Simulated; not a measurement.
# C4B2N2, Hartree-Fock: a self-consistent calculation at fixed positions

Program: an electronic-structure code (development build), plane waves with its own PAW datasets. The cell is strained, with displaced atoms. It was generated, and needn't be a real material. It carries a charge of +1 e.

## Input

Lengths are in Å, energies in eV and positions fractional. Keys for the starting density, mixing and convergence are left out.

```yaml
crystal:
  lattice:
    - [3.61879, 0.007956, -0.04609]
    - [0.008057, 3.737264, -0.056729]
    - [-0.04608, -0.056007, 3.630844]
  atoms:
    - { symbol: C, position: [0.511543, 0.251675, 0.252168] }
    - { symbol: C, position: [0.505089, 0.743601, 0.740596] }
    - { symbol: B, position: [0.005096, 0.761379, 0.26189] }
    - { symbol: B, position: [0.995795, 0.23569, 0.77254] }
    - { symbol: "N", position: [0.242405, 0.008409, 0.025267] }
    - { symbol: "N", position: [0.74772, 0.982535, 0.502082] }
    - { symbol: C, position: [0.763463, 0.503324, 0.016026] }
    - { symbol: C, position: [0.231585, 0.497864, 0.484281] }
kpoints:
  mp_grid: { grid: [4, 3, 4], shift: [0, 0, 0] }
magnetization:
  spin_polarized: false
scf:
  occupations: { method: fermi_dirac }
hamiltonian:
  pseudopotentials: { kind: paw }
  xc: hf
total_charge: 1
basis:
  ecutwfc: 420
```

## Result

The hybrid ran on the mesh above. Its free energy and density were then corrected to a 5×5×5 mesh, by adding the change that a PBE run showed between the two meshes.

- Free energy: -2049.4552 eV per cell, -256.1819 eV per atom (its zero depends on the PAW datasets)
- Valence electrons: 31
- k-points at the start of the run: 26
- Spin: not polarised

Electrons near each atom are the smooth valence density's integral over a sphere (radii in Å: C 1.06, B 1.15, N 1.02). The spheres may overlap, only waves up to 11 Å⁻¹ are summed, and the values aren't ionic charges.

| Atom | Electrons |
|---|---|
| C 1 | 4.26 |
| C 2 | 4.05 |
| B 3 | 4.40 |
| B 4 | 3.99 |
| N 5 | 5.35 |
| N 6 | 5.39 |
| C 7 | 4.39 |
| C 8 | 4.36 |

Long-wave Fourier components of the smooth valence density, as the integral over the cell of the density times exp(-iG·r), in electrons:

| h k l | d, Å | Re | Im |
|---|---|---|---|
| 0 1 0 | 3.736 | 1.99 | 0.22 |
| 0 0 1 | 3.629 | -0.12 | -1.11 |
| 1 0 0 | 3.618 | -0.99 | 0.24 |
| 0 1 -1 | 2.644 | 1.41 | -0.64 |
| 1 1 0 | 2.604 | -0.47 | -0.01 |
| 1 0 -1 | 2.595 | 0.80 | -1.77 |
| 1 -1 0 | 2.594 | 0.33 | -0.05 |
| 0 1 1 | 2.564 | -1.38 | -0.78 |
| 1 0 1 | 2.530 | -0.16 | -1.84 |
| 1 1 -1 | 2.156 | -3.28 | -7.67 |
| 1 -1 1 | 2.113 | -4.20 | -7.12 |
| 1 -1 -1 | 2.107 | 4.21 | -7.39 |
| 1 1 1 | 2.077 | 3.60 | -7.34 |
| 0 2 0 | 1.868 | 2.92 | 0.12 |

This state isn't known to be the ground state.
